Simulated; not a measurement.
# Be6Pt2, a composed functional: a self-consistent calculation at fixed positions

Program: an electronic-structure code (development build), plane waves with its own PAW datasets. The cell is a known structure type with other elements put in, at an estimated volume. It was generated, and needn't be a real material.

## Input

Lengths are in Å, energies in eV and positions fractional. Keys for the starting density, mixing and convergence are left out.

```yaml
crystal:
  lattice:
    - [4.293718, 0.0, 0.0]
    - [0.0, 4.293718, 0.0]
    - [0.0, 0.0, 4.293718]
  atoms:
    - { symbol: Be, position: [0.25, 0.0, 0.5] }
    - { symbol: Be, position: [0.5, 0.75, 0.0] }
    - { symbol: Be, position: [0.75, 0.0, 0.5] }
    - { symbol: Be, position: [0.5, 0.25, 0.0] }
    - { symbol: Be, position: [0.0, 0.5, 0.75] }
    - { symbol: Be, position: [0.0, 0.5, 0.25] }
    - { symbol: Pt, position: [0.0, 0.0, 0.0] }
    - { symbol: Pt, position: [0.5, 0.5, 0.5] }
kpoints:
  mp_grid: { grid: [3, 3, 3], shift: [0, 0, 0] }
magnetization:
  spin_polarized: false
scf:
  occupations: { method: gaussian, width: 0.0821 }
hamiltonian:
  pseudopotentials: { kind: paw }
  xc:
    exchange: pbe
    correlation: pbe
    exx: { coeff: 0.278, omega: 0.229 }
basis:
  ecutwfc: 420
```

## Result

The hybrid ran on the mesh above. Its free energy and density were then corrected to a 4×4×4 mesh, by adding the change that a PBE run showed between the two meshes.

- Free energy: -25611.4488 eV per cell, -3201.4311 eV per atom (its zero depends on the PAW datasets)
- Valence electrons: 48
- k-points at the start of the run: 4
- Spin: not polarised

Electrons near each atom are the smooth valence density's integral over a sphere (radii in Å: Be 1.31, Pt 1.40). The spheres may overlap, only waves up to 11 Å⁻¹ are summed, and the values aren't ionic charges.

| Atom | Electrons |
|---|---|
| Be 1 | 2.32 |
| Be 2 | 2.32 |
| Be 3 | 2.32 |
| Be 4 | 2.32 |
| Be 5 | 2.32 |
| Be 6 | 2.32 |
| Pt 7 | 17.46 |
| Pt 8 | 17.46 |

Long-wave Fourier components of the smooth valence density, as its integral over the cell times exp(-iG·r), in electrons:

| h k l | d, Å | Re | Im |
|---|---|---|---|
| 0 1 1 | 3.036 | 20.8 | 0.00 |
| 0 1 -1 | 3.036 | 20.8 | 0.00 |
| 1 0 1 | 3.036 | 20.8 | 0.00 |
| 1 0 -1 | 3.036 | 20.8 | 0.00 |
| 1 1 0 | 3.036 | 20.8 | 0.00 |
| 1 -1 0 | 3.036 | 20.8 | 0.00 |
| 0 0 2 | 2.147 | 14.5 | 0.00 |
| 0 2 0 | 2.147 | 14.5 | 0.00 |
| 2 0 0 | 2.147 | 14.5 | 0.00 |
| 0 1 2 | 1.920 | 0.04 | 0.00 |
| 0 1 -2 | 1.920 | 0.04 | 0.00 |
| 0 2 1 | 1.920 | -0.04 | 0.00 |
| 0 2 -1 | 1.920 | -0.04 | 0.00 |
| 1 0 2 | 1.920 | -0.04 | 0.00 |

This state isn't known to be the ground state.
